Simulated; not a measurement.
# PbVF3, a composed functional: a self-consistent calculation at fixed positions

Program: an electronic-structure code (development build), plane waves with its own PAW datasets. The cell is a known structure type with other elements put in, then strained and with its atoms displaced. It was generated, and needn't be a real material.

## Input

Lengths are in Å, energies in eV and positions fractional. Keys for the starting density, mixing and convergence are left out.

```yaml
crystal:
  lattice:
    - [3.958476, 0.055229, -0.002315]
    - [0.055229, 3.951408, 0.004377]
    - [-0.002831, 0.005352, 4.800666]
  atoms:
    - { symbol: Pb, position: [0.992476, 0.00405, 0.994477], spin: 0.0 }
    - { symbol: V, position: [0.504808, 0.494905, 0.567113], spin: 2.0 }
    - { symbol: F, position: [0.500624, 0.497962, 0.211205], spin: 0.0 }
    - { symbol: F, position: [0.503768, 0.001328, 0.693707], spin: 0.0 }
    - { symbol: F, position: [0.995482, 0.496538, 0.691042], spin: 0.0 }
kpoints:
  mp_grid: { grid: [5, 5, 4], shift: [0, 0, 0] }
magnetization:
  spin_polarized: true
scf:
  occupations: { method: fermi_dirac }
hamiltonian:
  pseudopotentials: { kind: paw }
  xc: { exchange: pbesol, correlation: pbesol, exx: { coeff: 0.371 } }
basis:
  ecutwfc: 420
```

## Result

- Free energy: -17126.0566 eV per cell, -3425.2113 eV per atom (its zero depends on the PAW datasets)
- Energy extrapolated to zero smearing: -17126.0539 eV per cell
- Valence electrons: 48
- k-points at the start of the run: 51
- Spin: collinear
- Total spin moment of the cell: about 3.2 μB

Electrons near each atom are the smooth valence density's integral over a sphere (radii in Å: Pb 1.40, V 1.40, F 0.96). The spheres may overlap, only waves up to 11 Å⁻¹ are summed, and the values aren't ionic charges. The spin moments are the program's own, from other spheres that don't overlap.

| Atom | Electrons | Spin moment, μB |
|---|---|---|
| Pb 1 | 11.84 | 0.03 |
| V 2 | 12.97 | 1.90 |
| F 3 | 6.85 | 0.07 |
| F 4 | 6.80 | 0.04 |
| F 5 | 6.80 | 0.04 |

Long-wave Fourier components of the smooth valence density, as its integral over the cell times exp(-iG·r), in electrons:

| h k l | d, Å | Re | Im |
|---|---|---|---|
| 0 0 1 | 4.801 | -2.16 | 10.3 |
| 1 0 0 | 3.957 | -6.55 | 1.08 |
| 0 1 0 | 3.950 | -6.54 | -0.81 |
| 1 0 -1 | 3.055 | 14.3 | -2.15 |
| 0 1 1 | 3.054 | 14.3 | 2.34 |
| 1 0 1 | 3.052 | 13.6 | 2.17 |
| 0 1 -1 | 3.047 | 13.9 | -2.12 |
| 1 1 0 | 2.836 | 9.82 | 0.12 |
| 1 -1 0 | 2.757 | 9.50 | -0.05 |
| 1 1 1 | 2.442 | 3.97 | -10.4 |
| 1 1 -1 | 2.441 | 3.74 | 10.7 |
| 0 0 2 | 2.400 | -0.97 | -13.5 |
| 1 -1 -1 | 2.394 | 3.70 | 11.2 |
| 1 -1 1 | 2.389 | 3.79 | -9.64 |

This state isn't known to be the ground state.
